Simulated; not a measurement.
# F12Tb4, BLYP: a self-consistent calculation at fixed positions

Program: an electronic-structure code (development build), plane waves with its own PAW datasets. The cell is a slab in vacuum. It was generated, and needn't be a real material.

## Input

Lengths are in Å, energies in eV and positions fractional. Keys for the starting density, mixing and convergence are left out.

```yaml
crystal:
  lattice:
    - [8.129877, 0.0, 0.0]
    - [-0.028836, 6.592769, 0.0]
    - [0.0, 0.0, 20.62762091]
  atoms:
    - { symbol: F, position: [0.853034, 0.539669, 0.4753376] }
    - { symbol: F, position: [0.361814, 0.965489, 0.47562582] }
    - { symbol: F, position: [0.955065, 0.009081, 0.53326171] }
    - { symbol: F, position: [0.449795, 0.466944, 0.53215136] }
    - { symbol: Tb, position: [0.977231, 0.383794, 0.56191665] }
    - { symbol: Tb, position: [0.465763, 0.121957, 0.55647199] }
    - { symbol: Tb, position: [0.793206, 0.866967, 0.44272005] }
    - { symbol: Tb, position: [0.300593, 0.621206, 0.44583534] }
    - { symbol: F, position: [0.208946, 0.167991, 0.58793115] }
    - { symbol: F, position: [0.17225, 0.325532, 0.46604609] }
    - { symbol: F, position: [0.578681, 0.655459, 0.41684257] }
    - { symbol: F, position: [0.616223, 0.828455, 0.5333381] }
    - { symbol: F, position: [0.070048, 0.829313, 0.41206885] }
    - { symbol: F, position: [0.131227, 0.696459, 0.53483274] }
    - { symbol: F, position: [0.709425, 0.336192, 0.5829645] }
    - { symbol: F, position: [0.645436, 0.167306, 0.46323556] }
kpoints:
  mp_grid: { grid: [3, 3, 1], shift: [0.5, 0.0, 0.0] }
magnetization:
  spin_polarized: false
scf:
  occupations: { method: gaussian, width: 0.0598 }
  lower_state_search: "off"
hamiltonian:
  pseudopotentials: { kind: paw }
  xc: blyp
efield:
  axis: 3
  dipole_correction: true
  amplitude: -0.19
basis:
  ecutwfc: 420
```

## Result

- Free energy: -49593.9376 eV per cell, -3099.6211 eV per atom (its zero depends on the PAW datasets)
- Energy extrapolated to zero smearing: -49593.9369 eV per cell
- Valence electrons: 160
- k-points at the start of the run: 5
- Spin: not polarised

Electrons near each atom are the smooth valence density's integral over a sphere (radii in Å: F 0.96, Tb 1.40). The spheres may overlap, only waves up to 11 Å⁻¹ are summed, and the values aren't ionic charges.

| Atom | Electrons |
|---|---|
| F 1 | 6.67 |
| F 2 | 6.70 |
| F 3 | 6.62 |
| F 4 | 6.66 |
| Tb 5 | 16.55 |
| Tb 6 | 16.69 |
| Tb 7 | 16.56 |
| Tb 8 | 16.57 |
| F 9 | 6.69 |
| F 10 | 6.66 |
| F 11 | 6.68 |
| F 12 | 6.67 |
| F 13 | 6.66 |
| F 14 | 6.65 |
| F 15 | 6.67 |
| F 16 | 6.66 |

Long-wave Fourier components of the smooth valence density, as the integral over the cell of the density times exp(-iG·r), in electrons:

| h k l | d, Å | Re | Im |
|---|---|---|---|
| 0 0 1 | 20.628 | -149 | 1.39 |
| 0 0 2 | 10.314 | 118 | -2.36 |
| 1 0 0 | 8.130 | -2.02 | -1.69 |
| 1 0 1 | 7.564 | 3.47 | 2.50 |
| 1 0 -1 | 7.564 | 1.19 | 0.76 |
| 0 0 3 | 6.876 | -75.3 | 2.63 |
| 0 1 0 | 6.593 | -0.51 | 2.80 |
| 1 0 2 | 6.385 | -5.04 | -3.08 |
| 1 0 -2 | 6.385 | -1.16 | 0.09 |
| 0 1 1 | 6.280 | 23.7 | -2.97 |
| 0 1 -1 | 6.280 | -22.9 | -2.84 |
| 0 1 2 | 5.555 | -40.4 | 3.15 |
| 0 1 -2 | 5.555 | 40.1 | 3.19 |
| 1 0 3 | 5.250 | 6.08 | 3.42 |

A later search on this cell and these settings reached a state 2.1 meV per atom lower, so the state above isn't the ground state. Spin polarisation was switched off, and a magnetic state may lie much lower.
